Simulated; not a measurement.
# Pu2O2Cl2, a composed functional: a self-consistent calculation at fixed positions

Program: an electronic-structure code (development build), plane waves with its own PAW datasets. The cell matches entry 9009179 of the Crystallography Open Database, at 1.028 times its volume per atom.

## Input

Lengths are in Å, energies in eV and positions fractional. Keys for the starting density, mixing and convergence are left out.

```yaml
crystal:
  lattice:
    - [4.049189, 0.0, 0.0]
    - [0.0, 4.049189, 0.0]
    - [0.0, 0.0, 6.85495804]
  atoms:
    - { symbol: Pu, position: [0.0, 0.5, 0.18] }
    - { symbol: Pu, position: [0.5, 0.0, 0.82] }
    - { symbol: O, position: [0.0, 0.0, 0.0] }
    - { symbol: O, position: [0.5, 0.5, 0.0] }
    - { symbol: Cl, position: [0.0, 0.5, 0.64] }
    - { symbol: Cl, position: [0.5, 0.0, 0.36] }
kpoints:
  mp_grid: { grid: [5, 5, 3], shift: [0.0, 0.0, 0.5] }
magnetization:
  spin_polarized: false
scf:
  occupations: { method: fermi_dirac }
  lower_state_search: "off"
hamiltonian:
  pseudopotentials: { kind: paw }
  xc: { exchange: { pbe: 0.15, rpbe: 0.85 }, correlation: pbe }
basis:
  ecutwfc: 420
```

## Result

- Free energy: -33486.6742 eV per cell, -5581.1124 eV per atom (its zero depends on the PAW datasets)
- Energy extrapolated to zero smearing: -33486.1050 eV per cell
- Valence electrons: 58
- k-points at the start of the run: 12
- Spin: not polarised

Electrons near each atom are the smooth valence density's integral over a sphere (radii in Å: Pu 1.40, O 0.95, Cl 1.28). The spheres may overlap, only waves up to 11 Å⁻¹ are summed, and the values aren't ionic charges.

| Atom | Electrons |
|---|---|
| Pu 1 | 13.21 |
| Pu 2 | 13.21 |
| O 3 | 5.69 |
| O 4 | 5.69 |
| Cl 5 | 6.25 |
| Cl 6 | 6.25 |

Long-wave Fourier components of the smooth valence density, as the integral over the cell of the density times exp(-iG·r), in electrons:

| h k l | d, Å | Re | Im |
|---|---|---|---|
| 0 0 1 | 6.855 | 15.1 | 0.00 |
| 0 1 1 | 3.486 | 0.00 | 9.47 |
| 0 1 -1 | 3.486 | 0.00 | -9.47 |
| 1 0 1 | 3.486 | 0.00 | -9.47 |
| 1 0 -1 | 3.486 | 0.00 | 9.47 |
| 0 0 2 | 3.428 | -2.87 | 0.00 |
| 1 1 0 | 2.863 | -11.9 | 0.00 |
| 1 -1 0 | 2.863 | -11.9 | 0.00 |
| 1 1 1 | 2.642 | 6.62 | 0.00 |
| 1 1 -1 | 2.642 | 6.62 | 0.00 |
| 1 -1 1 | 2.642 | 6.62 | 0.00 |
| 1 -1 -1 | 2.642 | 6.62 | 0.00 |
| 0 1 2 | 2.616 | 0.00 | 15.1 |
| 0 1 -2 | 2.616 | 0.00 | -15.1 |

This state isn't known to be the ground state.
